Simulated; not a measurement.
# Eu4Pd4Sn4, LDA: a self-consistent calculation at fixed positions

Program: an electronic-structure code (development build), plane waves with its own PAW datasets. The cell is a slab in vacuum. It was generated, and needn't be a real material.

## Input

Lengths are in Å, energies in eV and positions fractional. Keys for the starting density, mixing and convergence are left out.

```yaml
crystal:
  lattice:
    - [6.418673, 0.0, 0.0]
    - [-3.222133, -7.59269, 0.0]
    - [0.0, 0.0, 22.11937917]
  atoms:
    - { symbol: Eu, position: [0.428738, 0.181936, 0.61285208] }
    - { symbol: Eu, position: [0.231059, 0.41574, 0.46020125] }
    - { symbol: Eu, position: [0.757411, 0.932229, 0.52980435] }
    - { symbol: Eu, position: [0.833807, 0.616801, 0.38843243] }
    - { symbol: Pd, position: [0.018928, 0.371201, 0.60404009] }
    - { symbol: Pd, position: [0.629867, 0.214164, 0.4560132] }
    - { symbol: Pd, position: [0.137983, 0.732412, 0.54639362] }
    - { symbol: Pd, position: [0.438466, 0.820903, 0.39472319] }
    - { symbol: Sn, position: [0.423243, 0.62453, 0.61572158] }
    - { symbol: Sn, position: [0.218838, 0.962608, 0.46639281] }
    - { symbol: Sn, position: [0.739242, 0.495772, 0.53541376] }
    - { symbol: Sn, position: [0.831015, 0.065028, 0.38427842] }
kpoints:
  mp_grid: { grid: [3, 3, 1], shift: [0.0, 0.5, 0.0] }
magnetization:
  spin_polarized: false
scf:
  occupations: { method: fermi_dirac }
  lower_state_search: "off"
hamiltonian:
  pseudopotentials: { kind: paw }
  xc: lda
efield:
  axis: 3
  dipole_correction: true
  amplitude: 0.154
basis:
  ecutwfc: 420
```

## Result

- Free energy: -85133.5726 eV per cell, -7094.4644 eV per atom (its zero depends on the PAW datasets)
- Energy extrapolated to zero smearing: -85131.6430 eV per cell
- Valence electrons: 196
- k-points at the start of the run: 5
- Spin: not polarised

Electrons near each atom are the smooth valence density's integral over a sphere (radii in Å: Eu 1.40, Pd 1.40, Sn 1.40). The spheres may overlap, only waves up to 11 Å⁻¹ are summed, and the values aren't ionic charges.

| Atom | Electrons |
|---|---|
| Eu 1 | 14.67 |
| Eu 2 | 14.63 |
| Eu 3 | 14.67 |
| Eu 4 | 14.66 |
| Pd 5 | 17.12 |
| Pd 6 | 17.26 |
| Pd 7 | 17.32 |
| Pd 8 | 17.19 |
| Sn 9 | 12.23 |
| Sn 10 | 12.39 |
| Sn 11 | 12.37 |
| Sn 12 | 12.28 |

Long-wave Fourier components of the smooth valence density, as the integral over the cell of the density times exp(-iG·r), in electrons:

| h k l | d, Å | Re | Im |
|---|---|---|---|
| 0 0 1 | 22.119 | -168 | -0.69 |
| 0 0 2 | 11.060 | 99.8 | 1.17 |
| 0 1 0 | 7.593 | -4.37 | 4.90 |
| 0 0 3 | 7.373 | -22.9 | -1.40 |
| 0 1 1 | 7.181 | 13.9 | -19.2 |
| 0 1 -1 | 7.181 | -8.11 | 11.1 |
| 0 1 2 | 6.260 | -12.3 | 25.1 |
| 0 1 -2 | 6.260 | 14.0 | -21.1 |
| 1 -1 0 | 5.916 | -28.4 | 3.91 |
| 1 0 0 | 5.909 | -5.98 | 2.77 |
| 1 -1 1 | 5.715 | 25.8 | 1.19 |
| 1 -1 -1 | 5.715 | 24.2 | -1.51 |
| 1 0 1 | 5.708 | 18.7 | -1.67 |
| 1 0 -1 | 5.708 | -11.4 | -2.36 |

This state isn't known to be the ground state. Spin polarisation was switched off, and a magnetic state may lie much lower.
